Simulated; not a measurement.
# Sb2Na6, a composed functional: a self-consistent calculation at fixed positions

Program: an electronic-structure code (development build), plane waves with its own PAW datasets. The cell is a known structure type with other elements put in, at an estimated volume, with no exact symmetry. It was generated, and needn't be a real material.

## Input

Lengths are in Å, energies in eV and positions fractional. Keys for the starting density, mixing and convergence are left out.

```yaml
crystal:
  lattice:
    - [5.22912825, 0.06394935, 0.12176814]
    - [-2.55918246, 4.47886839, -0.02562355]
    - [0.21509901, 0.07192339, 9.19778916]
  atoms:
    - { symbol: Sb, position: [0.342009, 0.667086, 0.24822] }
    - { symbol: Sb, position: [0.672391, 0.318074, 0.748131] }
    - { symbol: Na, position: [0.992271, 0.000897, 0.253855] }
    - { symbol: Na, position: [0.004315, 0.001834, 0.748874] }
    - { symbol: Na, position: [0.346513, 0.675765, 0.579012] }
    - { symbol: Na, position: [0.676389, 0.332749, 0.085941] }
    - { symbol: Na, position: [0.349515, 0.67677, 0.910362] }
    - { symbol: Na, position: [0.674313, 0.347536, 0.418511] }
kpoints:
  mp_grid: { grid: [4, 4, 2], shift: [0.5, 0.5, 0.5] }
magnetization:
  spin_polarized: false
scf:
  occupations: { method: fermi_dirac }
  lower_state_search: "off"
hamiltonian:
  pseudopotentials: { kind: paw }
  xc: { exchange: r2scan, correlation: pbesol }
basis:
  ecutwfc: 500
```

## Result

- Free energy: -21964.5376 eV per cell, -2745.5672 eV per atom (its zero depends on the PAW datasets)
- Energy extrapolated to zero smearing: -21964.5376 eV per cell
- Valence electrons: 84
- k-points at the start of the run: 16
- Spin: not polarised

Electrons near each atom are the smooth valence density's integral over a sphere (radii in Å: Sb 1.40, Na 1.40). The spheres may overlap, only waves up to 11 Å⁻¹ are summed, and the values aren't ionic charges.

| Atom | Electrons |
|---|---|
| Sb 1 | 13.20 |
| Sb 2 | 13.21 |
| Na 3 | 8.32 |
| Na 4 | 8.33 |
| Na 5 | 8.26 |
| Na 6 | 8.25 |
| Na 7 | 8.26 |
| Na 8 | 8.26 |

Long-wave Fourier components of the smooth valence density, as its integral over the cell times exp(-iG·r), in electrons:

| h k l | d, Å | Re | Im |
|---|---|---|---|
| 0 0 1 | 9.190 | -0.68 | 0.05 |
| 0 0 2 | 4.595 | -24.2 | 0.00 |
| 1 0 0 | 4.568 | -12.6 | 1.86 |
| 0 1 0 | 4.510 | -10.6 | 0.14 |
| 1 -1 0 | 4.474 | -12.3 | 1.80 |
| 1 0 1 | 4.171 | -6.28 | -0.08 |
| 1 -1 1 | 4.075 | 5.86 | -1.01 |
| 0 1 1 | 4.072 | 7.46 | 1.36 |
| 0 1 -1 | 4.025 | -6.42 | -1.76 |
| 1 0 -1 | 4.014 | 5.80 | 0.08 |
| 1 -1 -1 | 3.972 | -6.72 | 1.88 |
| 1 0 2 | 3.320 | -10.5 | 0.13 |
| 1 -1 2 | 3.259 | -10.6 | -0.18 |
| 0 1 2 | 3.243 | -12.7 | 0.68 |

This state isn't known to be the ground state.
